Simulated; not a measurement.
# Mg2Ba2Si2, a composed functional: a self-consistent calculation at fixed positions

Program: an electronic-structure code (development build), plane waves with its own PAW datasets. The cell is strained, with displaced atoms. It was generated, and needn't be a real material.

## Input

Lengths are in Å, energies in eV and positions fractional. Keys for the starting density, mixing and convergence are left out.

```yaml
crystal:
  lattice:
    - [4.601928, -0.009065, -0.069625]
    - [-0.009065, 4.745342, -0.144052]
    - [-0.118861, -0.24592, 8.127835]
  atoms:
    - { symbol: Mg, position: [0.971554, 0.007336, 0.993624] }
    - { symbol: Mg, position: [0.520936, 0.452462, 0.995126] }
    - { symbol: Ba, position: [0.515663, 0.000759, 0.631671] }
    - { symbol: Ba, position: [0.059763, 0.575185, 0.377512] }
    - { symbol: Si, position: [0.531058, 0.003007, 0.182181] }
    - { symbol: Si, position: [0.003205, 0.488392, 0.789294] }
kpoints:
  mp_grid: { grid: [2, 2, 1], shift: [0, 0, 0] }
magnetization:
  spin_polarized: false
scf:
  occupations: { method: fermi_dirac }
hamiltonian:
  pseudopotentials: { kind: paw }
  xc:
    exchange: pbe
    correlation: pbe
    exx: { coeff: 0.259, omega: 0.261 }
basis:
  ecutwfc: 420
```

## Result

The hybrid ran on the mesh above. Its free energy and density were then corrected to a 4×4×3 mesh, by adding the change that a PBE run showed between the two meshes.

- Free energy: -17031.4527 eV per cell, -2838.5754 eV per atom (its zero depends on the PAW datasets)
- Valence electrons: 48
- k-points at the start of the run: 4
- Spin: not polarised

Electrons near each atom are the smooth valence density's integral over a sphere (radii in Å: Mg 1.40, Ba 1.40, Si 1.40). The spheres may overlap, only waves up to 11 Å⁻¹ are summed, and the values aren't ionic charges.

| Atom | Electrons |
|---|---|
| Mg 1 | 8.92 |
| Mg 2 | 8.90 |
| Ba 3 | 7.38 |
| Ba 4 | 7.36 |
| Si 5 | 3.14 |
| Si 6 | 3.09 |

Long-wave Fourier components of the smooth valence density, as the integral over the cell of the density times exp(-iG·r), in electrons:

| h k l | d, Å | Re | Im |
|---|---|---|---|
| 0 0 1 | 8.114 | 9.39 | 1.22 |
| 0 1 0 | 4.739 | 1.06 | -0.37 |
| 1 0 0 | 4.600 | -0.41 | 1.44 |
| 0 1 -1 | 4.205 | -1.43 | -7.76 |
| 0 0 2 | 4.057 | 12.2 | 0.49 |
| 1 0 -1 | 4.054 | 1.00 | 6.81 |
| 0 1 1 | 3.988 | 2.37 | -1.30 |
| 1 0 1 | 3.951 | -1.73 | 0.51 |
| 1 -1 0 | 3.309 | 3.09 | -1.05 |
| 1 1 0 | 3.292 | 5.22 | 5.79 |
| 0 1 -2 | 3.179 | 1.72 | 6.13 |
| 1 1 -1 | 3.120 | 15.8 | 0.62 |
| 1 0 -2 | 3.089 | -1.63 | -6.33 |
| 1 -1 1 | 3.087 | 17.4 | -1.00 |

This state isn't known to be the ground state.
